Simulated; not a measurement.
# Ru2PrGe2, PBE: a self-consistent calculation at fixed positions

Program: an electronic-structure code (development build), plane waves with its own PAW datasets. The cell is strained, with displaced atoms. It was generated, and needn't be a real material.

## Input

Lengths are in Å, energies in eV and positions fractional. Keys for the starting density, mixing and convergence are left out.

```yaml
crystal:
  lattice:
    - [0.014355, 4.246349, -0.126635]
    - [4.335196, 0.014355, 0.176087]
    - [1.967792, 2.279207, -5.283043]
  atoms:
    - { symbol: Ru, position: [0.645533, 0.225701, 0.530387] }
    - { symbol: Ru, position: [0.302523, 0.800714, 0.470797] }
    - { symbol: Pr, position: [0.982399, 0.983663, 0.001063] }
    - { symbol: Ge, position: [0.383057, 0.396203, 0.215882] }
    - { symbol: Ge, position: [0.639094, 0.635022, 0.718126] }
kpoints:
  mp_grid: { grid: [5, 5, 4], shift: [0.5, 0.0, 0.5] }
magnetization:
  spin_polarized: false
scf:
  occupations: { method: fermi_dirac }
  lower_state_search: "off"
hamiltonian:
  pseudopotentials: { kind: paw }
  xc: pbe
basis:
  ecutwfc: 420
```

## Result

- Free energy: -27283.4016 eV per cell, -5456.6803 eV per atom (its zero depends on the PAW datasets)
- Energy extrapolated to zero smearing: -27283.1673 eV per cell
- Valence electrons: 73
- k-points at the start of the run: 50
- Spin: not polarised

Electrons near each atom are the smooth valence density's integral over a sphere (radii in Å: Ru 1.40, Pr 1.40, Ge 1.40). The spheres may overlap, only waves up to 11 Å⁻¹ are summed, and the values aren't ionic charges.

| Atom | Electrons |
|---|---|
| Ru 1 | 15.24 |
| Ru 2 | 15.26 |
| Pr 3 | 10.38 |
| Ge 4 | 13.15 |
| Ge 5 | 13.38 |

Long-wave Fourier components of the smooth valence density, as its integral over the cell times exp(-iG·r), in electrons:

| h k l | d, Å | Re | Im |
|---|---|---|---|
| 0 0 1 | 5.288 | -16.8 | 0.08 |
| 0 1 0 | 4.120 | -2.75 | 1.96 |
| 1 0 1 | 4.018 | -1.11 | -0.26 |
| 0 1 1 | 3.896 | -8.56 | -0.80 |
| 1 0 0 | 3.859 | -18.7 | 0.07 |
| 1 1 1 | 3.043 | 8.30 | 0.66 |
| 1 -1 0 | 3.013 | 6.72 | -4.00 |
| 0 1 -1 | 2.846 | 9.66 | -2.65 |
| 1 0 2 | 2.792 | 14.8 | 4.45 |
| 1 -1 1 | 2.734 | 23.0 | 4.49 |
| 1 1 0 | 2.654 | 17.4 | 1.92 |
| 0 0 2 | 2.644 | 3.74 | -7.46 |
| 1 0 -1 | 2.637 | 27.2 | -1.18 |
| 0 1 2 | 2.632 | 14.3 | 4.64 |

This state isn't known to be the ground state.
